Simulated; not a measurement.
# Tb2Ni2O6, PBE +U: a self-consistent calculation at fixed positions

Program: an electronic-structure code (development build), plane waves with its own PAW datasets. The cell is a known structure type with other elements put in, at an estimated volume. It was generated, and needn't be a real material.

## Input

Lengths are in Å, energies in eV and positions fractional. Keys for the starting density, mixing and convergence are left out.

```yaml
crystal:
  lattice:
    - [2.37018216, -1.69563149, -4.28670891]
    - [0.0, 2.91425443, -4.28670891]
    - [3.29791903, 1.69563149, 4.28670891]
  atoms:
    - { symbol: Tb, position: [0.367, 0.367, 0.101], spin: 6.0 }
    - { symbol: Tb, position: [0.633, 0.633, 0.899], spin: 6.0 }
    - { symbol: Ni, position: [0.1553, 0.1553, 0.4659], spin: 2.0 }
    - { symbol: Ni, position: [0.8447, 0.8447, 0.5341], spin: 2.0 }
    - { symbol: O, position: [0.553, 0.96, 0.713] }
    - { symbol: O, position: [0.2, 0.553, 0.713] }
    - { symbol: O, position: [0.96, 0.2, 0.713] }
    - { symbol: O, position: [0.447, 0.04, 0.287] }
    - { symbol: O, position: [0.8, 0.447, 0.287] }
    - { symbol: O, position: [0.04, 0.8, 0.287] }
kpoints:
  mp_grid: { grid: [4, 4, 4], shift: [0.0, 0.0, 0.5] }
magnetization:
  spin_polarized: true
scf:
  occupations: { method: fermi_dirac, width: 0.0246 }
hamiltonian:
  pseudopotentials: { kind: paw }
  xc: pbe
  hubbard:
    projectors: all-electron-ortho-atomic
    sites:
      - { species: Ni, l: d, u_eff: 6.45 }
      - { species: Tb, l: f, u_eff: 5.3 }
      - { species: O, l: p, u_eff: 0.0 }
    v: [{ species: [Ni, O], l: [d, p], v: 1.32, r_cut: 2.282 }]
basis:
  ecutwfc: 420
```

## Result

- Free energy: -34970.8315 eV per cell, -3497.0831 eV per atom (its zero depends on the PAW datasets)
- Energy extrapolated to zero smearing: -34970.8305 eV per cell
- Valence electrons: 110
- k-points at the start of the run: 12
- Spin: collinear
- Total spin moment of the cell: about 14.0 μB

Electrons near each atom are the smooth valence density's integral over a sphere (radii in Å: Tb 1.40, Ni 1.38, O 0.95). The spheres may overlap, only waves up to 11 Å⁻¹ are summed, and the values aren't ionic charges. The spin moments are the program's own, from other spheres that don't overlap.

| Atom | Electrons | Spin moment, μB |
|---|---|---|
| Tb 1 | 17.03 | 5.85 |
| Tb 2 | 17.03 | 5.85 |
| Ni 3 | 18.62 | 1.13 |
| Ni 4 | 18.62 | 1.13 |
| O 5 | 5.74 | -0.08 |
| O 6 | 5.74 | -0.08 |
| O 7 | 5.74 | -0.08 |
| O 8 | 5.74 | -0.08 |
| O 9 | 5.74 | -0.08 |
| O 10 | 5.74 | -0.08 |

Long-wave Fourier components of the smooth valence density, as its integral over the cell times exp(-iG·r), in electrons:

| h k l | d, Å | Re | Im |
|---|---|---|---|
| 0 0 1 | 4.814 | -14.0 | 0.00 |
| 1 1 -1 | 4.287 | 1.49 | 0.00 |
| 0 1 0 | 4.287 | 1.49 | 0.00 |
| 1 0 0 | 4.287 | 1.49 | 0.00 |
| 1 1 0 | 3.812 | -18.2 | 0.00 |
| 0 1 -1 | 3.812 | -18.2 | 0.00 |
| 1 0 -1 | 3.812 | -18.2 | 0.00 |
| 0 1 1 | 2.813 | -37.8 | 0.00 |
| 1 0 1 | 2.813 | -37.8 | 0.00 |
| 1 1 -2 | 2.813 | -37.8 | 0.00 |
| 1 2 -1 | 2.592 | 34.2 | 0.00 |
| 2 1 -1 | 2.592 | 34.2 | 0.00 |
| 1 -1 0 | 2.592 | 34.2 | 0.00 |
| 0 1 -2 | 2.429 | 12.8 | 0.00 |

This state isn't known to be the ground state. An open f shell has many self-consistent states, and a run often ends in a higher one.
